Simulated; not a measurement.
# COH3, PBE0: a self-consistent calculation at fixed positions

Program: an electronic-structure code (development build), plane waves with its own PAW datasets. The system is an isolated atom, molecule or cluster in a periodic box.

## Input

Lengths are in Å, energies in eV and positions fractional. Keys for the starting density, mixing and convergence are left out.

```yaml
crystal:
  lattice:
    - [10.956899, 0.0, 0.0]
    - [0.0, 11.445239, 0.0]
    - [0.0, 0.0, 10.341584]
  atoms:
    - { symbol: C, position: [0.521195932, 0.540087405, 0.529530737], spin: 1.0 }
    - { symbol: O, position: [0.508594483, 0.441692708, 0.445563287], spin: 0.0 }
    - { symbol: H, position: [0.437602021, 0.576970168, 0.554436713], spin: 0.0 }
    - { symbol: H, position: [0.579185702, 0.601045938, 0.483693711], spin: 0.0 }
    - { symbol: H, position: [0.420814298, 0.398954062, 0.469904174], spin: 0.0 }
kpoints:
  mp_grid: { grid: [1, 1, 1], shift: [0, 0, 0] }
magnetization:
  spin_polarized: true
scf:
  occupations: { method: fermi_dirac }
hamiltonian:
  pseudopotentials: { kind: paw }
  xc: pbe0
basis:
  ecutwfc: 420
```

## Result

- Free energy: -863.4144 eV per cell, -172.6829 eV per atom (its zero depends on the PAW datasets)
- Valence electrons: 13
- k-points at the start of the run: 1
- Spin: collinear
- Total spin moment of the cell: about 1.0 μB

Electrons near each atom are the smooth valence density's integral over a sphere (radii in Å: C 1.06, O 0.95, H 0.66). The spheres may overlap, only waves up to 11 Å⁻¹ are summed, and the values aren't ionic charges. The spin moments are the program's own, from other spheres that don't overlap.

| Atom | Electrons | Spin moment, μB |
|---|---|---|
| C 1 | 4.45 | 0.15 |
| O 2 | 5.81 | 0.09 |
| H 3 | 0.95 | 0.01 |
| H 4 | 0.92 | 0.00 |
| H 5 | 0.76 | 0.00 |

Long-wave Fourier components of the smooth valence density, as its integral over the cell times exp(-iG·r), in electrons:

| h k l | d, Å | Re | Im |
|---|---|---|---|
| 0 1 0 | 11.445 | -11.6 | -0.71 |
| 1 0 0 | 10.957 | -12.3 | 0.64 |
| 0 0 1 | 10.342 | -12.0 | -1.24 |
| 1 1 0 | 7.915 | 10.8 | 0.18 |
| 1 -1 0 | 7.915 | 11.3 | -1.34 |
| 0 1 1 | 7.673 | 9.66 | 1.71 |
| 0 1 -1 | 7.673 | 11.8 | -0.49 |
| 1 0 1 | 7.521 | 11.4 | 0.63 |
| 1 0 -1 | 7.521 | 11.2 | -1.82 |
| 1 1 1 | 6.285 | -8.94 | -1.16 |
| 1 1 -1 | 6.285 | -10.8 | 0.94 |
| 1 -1 1 | 6.285 | -11.5 | 0.08 |
| 1 -1 -1 | 6.285 | -9.31 | 2.32 |
| 0 2 0 | 5.723 | 8.18 | 1.29 |

This state isn't known to be the ground state.
